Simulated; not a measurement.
# Tl4Zr2, a composed functional: a self-consistent calculation at fixed positions

Program: an electronic-structure code (development build), plane waves with its own PAW datasets. The cell is a known structure type with other elements put in, then strained and with its atoms displaced. It was generated, and needn't be a real material.

## Input

Lengths are in Å, energies in eV and positions fractional. Keys for the starting density, mixing and convergence are left out.

```yaml
crystal:
  lattice:
    - [0.007468, 4.586394, 4.618452]
    - [4.496179, 0.035395, 4.590526]
    - [4.517874, 4.580163, 0.013699]
  atoms:
    - { symbol: Tl, position: [0.666472, 0.620785, 0.642972] }
    - { symbol: Tl, position: [0.107686, 0.618006, 0.637716] }
    - { symbol: Tl, position: [0.621079, 0.598556, 0.15113] }
    - { symbol: Tl, position: [0.588045, 0.104896, 0.629848] }
    - { symbol: Zr, position: [0.043182, 0.99751, 0.958822] }
    - { symbol: Zr, position: [0.272039, 0.229112, 0.233007] }
kpoints:
  mp_grid: { grid: [4, 4, 4], shift: [0.0, 0.0, 0.0] }
magnetization:
  spin_polarized: false
scf:
  occupations: { method: fermi_dirac }
  lower_state_search: "off"
hamiltonian:
  pseudopotentials: { kind: paw }
  xc:
    exchange: { pbe: { weight: 1.0, kappa: 1.167, mu: 0.1937 } }
    correlation: { pbe: { weight: 1.0, beta: 0.0316 } }
basis:
  ecutwfc: 420
```

## Result

- Free energy: -54123.6775 eV per cell, -9020.6129 eV per atom (its zero depends on the PAW datasets)
- Energy extrapolated to zero smearing: -54123.5857 eV per cell
- Valence electrons: 76
- k-points at the start of the run: 36
- Spin: not polarised

Electrons near each atom are the smooth valence density's integral over a sphere (radii in Å: Tl 1.40, Zr 1.40). The spheres may overlap, only waves up to 11 Å⁻¹ are summed, and the values aren't ionic charges.

| Atom | Electrons |
|---|---|
| Tl 1 | 11.33 |
| Tl 2 | 11.30 |
| Tl 3 | 11.28 |
| Tl 4 | 11.31 |
| Zr 5 | 9.68 |
| Zr 6 | 9.66 |

Long-wave Fourier components of the smooth valence density, as its integral over the cell times exp(-iG·r), in electrons:

| h k l | d, Å | Re | Im |
|---|---|---|---|
| 1 1 1 | 5.281 | -0.88 | -11.1 |
| 1 0 0 | 5.269 | -5.88 | 3.52 |
| 0 0 1 | 5.261 | -4.42 | 8.37 |
| 0 1 0 | 5.227 | -5.03 | 4.84 |
| 1 1 0 | 4.598 | -5.53 | -2.41 |
| 1 0 1 | 4.565 | -0.50 | 0.92 |
| 0 1 1 | 4.503 | -2.16 | 0.30 |
| 2 1 1 | 3.254 | 12.7 | 5.32 |
| 0 1 -1 | 3.225 | 12.7 | -3.02 |
| 1 0 -1 | 3.222 | 11.3 | -6.70 |
| 1 1 2 | 3.216 | 12.6 | 9.33 |
| 1 2 1 | 3.212 | 13.2 | 2.86 |
| 1 -1 0 | 3.196 | 11.6 | -7.84 |
| 2 1 0 | 2.773 | 16.6 | 8.94 |

This state isn't known to be the ground state.
